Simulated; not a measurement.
# MoO6CoSr2, PBE: a self-consistent calculation at fixed positions

Program: an electronic-structure code (development build), plane waves with its own PAW datasets. The cell matches entry 1541625 of the Crystallography Open Database, at 0.992 times its volume per atom.

## Input

Lengths are in Å, energies in eV and positions fractional. Keys for the starting density, mixing and convergence are left out.

```yaml
crystal:
  lattice:
    - [0.0, 3.948408, 3.948408]
    - [3.948408, 0.0, 3.948408]
    - [3.948408, 3.948408, 0.0]
  atoms:
    - { symbol: Mo, position: [0.0, 0.0, 0.0] }
    - { symbol: O, position: [0.75, 0.25, 0.25] }
    - { symbol: O, position: [0.25, 0.75, 0.25] }
    - { symbol: O, position: [0.25, 0.75, 0.75] }
    - { symbol: O, position: [0.75, 0.25, 0.75] }
    - { symbol: O, position: [0.25, 0.25, 0.75] }
    - { symbol: O, position: [0.75, 0.75, 0.25] }
    - { symbol: Co, position: [0.5, 0.5, 0.5] }
    - { symbol: Sr, position: [0.25, 0.25, 0.25] }
    - { symbol: Sr, position: [0.75, 0.75, 0.75] }
kpoints:
  mp_grid: { grid: [4, 4, 4], shift: [0.0, 0.0, 0.0] }
magnetization:
  spin_polarized: false
scf:
  occupations: { method: gaussian, width: 0.0107 }
  lower_state_search: "off"
hamiltonian:
  pseudopotentials: { kind: paw }
  xc: pbe
basis:
  ecutwfc: 420
```

## Result

- Free energy: -20582.0939 eV per cell, -2058.2094 eV per atom (its zero depends on the PAW datasets)
- Energy extrapolated to zero smearing: -20582.0937 eV per cell
- Valence electrons: 87
- k-points at the start of the run: 8
- Spin: not polarised

Electrons near each atom are the smooth valence density's integral over a sphere (radii in Å: Mo 1.40, O 0.95, Co 1.39, Sr 1.40). The spheres may overlap, only waves up to 11 Å⁻¹ are summed, and the values aren't ionic charges.

| Atom | Electrons |
|---|---|
| Mo 1 | 13.36 |
| O 2 | 5.69 |
| O 3 | 5.69 |
| O 4 | 5.69 |
| O 5 | 5.69 |
| O 6 | 5.69 |
| O 7 | 5.69 |
| Co 8 | 17.29 |
| Sr 9 | 8.02 |
| Sr 10 | 8.02 |

Long-wave Fourier components of the smooth valence density, as its integral over the cell times exp(-iG·r), in electrons:

| h k l | d, Å | Re | Im |
|---|---|---|---|
| 0 0 1 | 4.559 | -4.28 | 0.00 |
| 0 1 0 | 4.559 | -4.28 | 0.00 |
| 1 0 0 | 4.559 | -4.28 | 0.00 |
| 1 1 1 | 4.559 | -4.28 | 0.00 |
| 0 1 1 | 3.948 | 21.5 | 0.00 |
| 1 0 1 | 3.948 | 21.5 | 0.00 |
| 1 1 0 | 3.948 | 21.5 | 0.00 |
| 0 1 -1 | 2.792 | 18.9 | 0.00 |
| 1 0 -1 | 2.792 | 18.9 | 0.00 |
| 1 1 2 | 2.792 | 18.9 | 0.00 |
| 1 2 1 | 2.792 | 18.9 | 0.00 |
| 1 -1 0 | 2.792 | 18.9 | 0.00 |
| 2 1 1 | 2.792 | 18.9 | 0.00 |
| 0 1 2 | 2.381 | -5.23 | 0.00 |

This state isn't known to be the ground state.
